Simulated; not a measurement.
# Er2Sb2, PBE +U with spin-orbit coupling: a self-consistent calculation at fixed positions

Program: an electronic-structure code (development build), plane waves with its own PAW datasets. The cell is strained, with displaced atoms. It was generated, and needn't be a real material.

## Input

Lengths are in Å, energies in eV and positions fractional. Keys for the starting density, mixing and convergence are left out.

```yaml
crystal:
  lattice:
    - [-3.081308, -0.082323, 3.159313]
    - [3.033515, 0.065299, 3.11152]
    - [0.147622, 6.343274, -0.017024]
  atoms:
    - { symbol: Er, position: [0.999045, 0.971582, 0.000838], spin: 3, spin_axis: [-0.69809, -0.01865, 0.71576] }
    - { symbol: Er, position: [0.510664, 0.501606, 0.482275], spin: 3, spin_axis: [-0.69809, -0.01865, 0.71576] }
    - { symbol: Sb, position: [0.992461, 0.990539, 0.483448] }
    - { symbol: Sb, position: [0.475026, 0.49607, 0.988133] }
kpoints:
  mp_grid: { grid: [4, 4, 3], shift: [0.5, 0.0, 0.0] }
magnetization:
  noncollinear: true
  spin_orbit: true
scf:
  occupations: { method: cold, width: 0.1148 }
hamiltonian:
  pseudopotentials: { kind: paw_fr }
  xc: pbe
  hubbard:
    projectors: all-electron-ortho-atomic
    sites: [{ species: Er, l: f, u: 7.87, j: 0.85 }]
basis:
  ecutwfc: 420
```

## Result

- Free energy: -37182.5092 eV per cell, -9295.6273 eV per atom (its zero depends on the PAW datasets)
- Energy extrapolated to zero smearing: -37182.5086 eV per cell
- Valence electrons: 74
- k-points at the start of the run: 48
- Spin: spinor wavefunctions
- Total spin moment of the cell: about (-3.3, 0.4, 0.9) μB

Electrons near each atom are the smooth valence density's integral over a sphere (radii in Å: Er 1.40, Sb 1.40). The spheres may overlap, only waves up to 11 Å⁻¹ are summed, and the values aren't ionic charges. The spin moments are the program's own, under a smooth weight round each atom that overlaps its neighbours', so an atom can show some of a neighbour's spin and they needn't add up to the total.

| Atom | Electrons | Spin moment (x, y, z), μB |
|---|---|---|
| Er 1 | 19.72 | -1.62, 0.16, 0.41 |
| Er 2 | 19.70 | -1.59, 0.23, 0.49 |
| Sb 3 | 13.29 | 0.01, 0.00, 0.00 |
| Sb 4 | 13.29 | 0.01, 0.00, 0.00 |

Eigenvalues of the Hubbard occupation matrices (spin and orbital together):

- Er 1 4f: 0.00 0.00 0.01 1.00 1.00 1.00 1.00 1.00 1.00 1.00 1.00 1.00 1.00 1.00
- Er 2 4f: 0.00 0.00 0.01 1.00 1.00 1.00 1.00 1.00 1.00 1.00 1.00 1.00 1.00 1.00

Long-wave Fourier components of the smooth valence density, as its integral over the cell times exp(-iG·r), in electrons:

| h k l | d, Å | Re | Im |
|---|---|---|---|
| 0 0 1 | 6.338 | 0.16 | -2.66 |
| 1 0 0 | 4.409 | 0.17 | 0.01 |
| 0 1 0 | 4.343 | -0.29 | 3.67 |
| 1 0 -1 | 3.685 | 11.1 | -2.96 |
| 0 1 1 | 3.634 | 11.1 | 1.67 |
| 1 0 1 | 3.558 | 11.6 | -3.18 |
| 0 1 -1 | 3.533 | 10.9 | 1.94 |
| 0 0 2 | 3.169 | 47.6 | 6.43 |
| 1 1 0 | 3.135 | 47.3 | 4.22 |
| 1 -1 0 | 3.055 | 46.6 | -2.20 |
| 1 1 -1 | 2.816 | -0.04 | 6.04 |
| 1 1 1 | 2.805 | -0.28 | 2.31 |
| 1 -1 -1 | 2.804 | 0.03 | 1.49 |
| 1 -1 1 | 2.702 | -0.34 | -2.17 |

This state isn't known to be the ground state. An open f shell has many self-consistent states, and a run often ends in a higher one.
